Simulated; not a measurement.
# Cs2Pr2Cd2Te6, a composed functional: a self-consistent calculation at fixed positions

Program: an electronic-structure code (development build), plane waves with its own PAW datasets. The cell is a slab in vacuum. It was generated, and needn't be a real material.

## Input

Lengths are in Å, energies in eV and positions fractional. Keys for the starting density, mixing and convergence are left out.

```yaml
crystal:
  lattice:
    - [11.663654, 0.0, 0.0]
    - [-0.037134, 4.581354, 0.0]
    - [0.0, 0.0, 19.897972]
  atoms:
    - { symbol: Cs, position: [0.729416, 0.506574, 0.184419] }
    - { symbol: Cs, position: [0.228572, 0.01564, 0.193] }
    - { symbol: Pr, position: [0.47738, 0.550263, 0.39483] }
    - { symbol: Pr, position: [0.965871, 0.552342, 0.39536] }
    - { symbol: Cd, position: [0.253103, 0.498631, 0.014209] }
    - { symbol: Cd, position: [0.723251, 0.045354, 0.362525] }
    - { symbol: Te, position: [0.216688, 0.528977, 0.344598] }
    - { symbol: Te, position: [0.745459, 0.000457, 0.038802] }
    - { symbol: Te, position: [0.435296, 0.482186, 0.091182] }
    - { symbol: Te, position: [0.926252, 0.03703, 0.295845] }
    - { symbol: Te, position: [0.526632, 0.012722, 0.288694] }
    - { symbol: Te, position: [0.042978, 0.476501, 0.085529] }
kpoints:
  mp_grid: { grid: [2, 4, 1], shift: [0.5, 0.5, 0.0] }
magnetization:
  spin_polarized: false
scf:
  occupations: { method: fermi_dirac }
  lower_state_search: "off"
hamiltonian:
  pseudopotentials: { kind: paw }
  xc: { exchange: pbe, correlation: pbe }
basis:
  ecutwfc: 420
```

## Result

- Free energy: -83600.7432 eV per cell, -6966.7286 eV per atom (its zero depends on the PAW datasets)
- Energy extrapolated to zero smearing: -83600.0198 eV per cell
- Valence electrons: 180
- k-points at the start of the run: 4
- Spin: not polarised

Electrons near each atom are the smooth valence density's integral over a sphere (radii in Å: Cs 1.40, Pr 1.40, Cd 1.40, Te 1.40). The spheres may overlap, only waves up to 11 Å⁻¹ are summed, and the values aren't ionic charges.

| Atom | Electrons |
|---|---|
| Cs 1 | 6.70 |
| Cs 2 | 6.70 |
| Pr 3 | 10.38 |
| Pr 4 | 10.41 |
| Cd 5 | 18.66 |
| Cd 6 | 18.76 |
| Te 7 | 14.12 |
| Te 8 | 13.87 |
| Te 9 | 14.04 |
| Te 10 | 14.20 |
| Te 11 | 14.17 |
| Te 12 | 13.97 |

Long-wave Fourier components of the smooth valence density, as its integral over the cell times exp(-iG·r), in electrons:

| h k l | d, Å | Re | Im |
|---|---|---|---|
| 0 0 1 | 19.898 | 18.6 | -113 |
| 1 0 0 | 11.663 | -1.68 | 0.34 |
| 1 0 1 | 10.062 | 8.02 | -18.0 |
| 1 0 -1 | 10.062 | -7.64 | -21.1 |
| 0 0 2 | 9.949 | 5.27 | 22.6 |
| 1 0 2 | 7.569 | -13.5 | -13.6 |
| 1 0 -2 | 7.569 | 16.5 | -13.9 |
| 0 0 3 | 6.633 | 71.1 | -49.2 |
| 2 0 0 | 5.832 | -12.5 | 1.18 |
| 1 0 3 | 5.766 | -1.28 | 0.43 |
| 1 0 -3 | 5.766 | 3.62 | 3.10 |
| 2 0 1 | 5.596 | -18.9 | -2.53 |
| 2 0 -1 | 5.596 | -18.5 | 3.91 |
| 2 0 2 | 5.031 | -16.4 | 0.74 |

This state isn't known to be the ground state.
